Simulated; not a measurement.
# WOCl4, r2SCAN: a self-consistent calculation at fixed positions

Program: an electronic-structure code (development build), plane waves with its own PAW datasets. The cell is strained, with displaced atoms. It was generated, and needn't be a real material.

## Input

Lengths are in Å, energies in eV and positions fractional. Keys for the starting density, mixing and convergence are left out.

```yaml
crystal:
  lattice:
    - [0.058957, 0.0444, 3.925019]
    - [4.360679, -4.232989, 1.977959]
    - [4.252095, 4.183362, -1.852813]
  atoms:
    - { symbol: W, position: [0.029203, 0.962327, 0.011189] }
    - { symbol: O, position: [0.498198, 0.009417, 0.981184] }
    - { symbol: Cl, position: [0.328326, 0.82319, 0.337632] }
    - { symbol: Cl, position: [0.092128, 0.703554, 0.806586] }
    - { symbol: Cl, position: [0.796143, 0.191865, 0.63405] }
    - { symbol: Cl, position: [0.056116, 0.345655, 0.187949] }
kpoints:
  mp_grid: { grid: [5, 3, 3], shift: [0.0, 0.5, 0.5] }
magnetization:
  spin_polarized: false
scf:
  occupations: { method: fermi_dirac }
  lower_state_search: "off"
hamiltonian:
  pseudopotentials: { kind: paw }
  xc: r2scan
basis:
  ecutwfc: 500
```

## Result

- Free energy: -15303.1608 eV per cell, -2550.5268 eV per atom (its zero depends on the PAW datasets)
- Energy extrapolated to zero smearing: -15303.1583 eV per cell
- Valence electrons: 48
- k-points at the start of the run: 23
- Spin: not polarised

Electrons near each atom are the smooth valence density's integral over a sphere (radii in Å: W 1.40, O 0.95, Cl 1.28). The spheres may overlap, only waves up to 11 Å⁻¹ are summed, and the values aren't ionic charges.

| Atom | Electrons |
|---|---|
| W 1 | 12.80 |
| O 2 | 5.69 |
| Cl 3 | 6.31 |
| Cl 4 | 6.47 |
| Cl 5 | 6.13 |
| Cl 6 | 6.14 |

Long-wave Fourier components of the smooth valence density, as the integral over the cell of the density times exp(-iG·r), in electrons:

| h k l | d, Å | Re | Im |
|---|---|---|---|
| 0 1 0 | 6.071 | 16.3 | 2.49 |
| 0 0 1 | 5.997 | 14.2 | -0.73 |
| 0 1 1 | 4.305 | 9.76 | 3.76 |
| 0 1 -1 | 4.229 | 11.1 | 2.09 |
| 1 1 0 | 3.611 | 8.06 | -0.93 |
| 1 0 0 | 3.590 | 10.3 | -5.01 |
| 1 0 -1 | 3.530 | 11.8 | -4.76 |
| 1 1 -1 | 3.528 | 7.66 | -1.59 |
| 0 2 0 | 3.035 | 1.82 | 4.79 |
| 0 0 2 | 2.999 | 4.20 | -0.57 |
| 1 1 1 | 2.788 | -8.05 | 5.03 |
| 1 2 0 | 2.772 | 3.18 | 3.34 |
| 1 0 1 | 2.768 | 0.24 | -2.11 |
| 1 -1 0 | 2.745 | -6.67 | -0.16 |

This state isn't known to be the ground state.
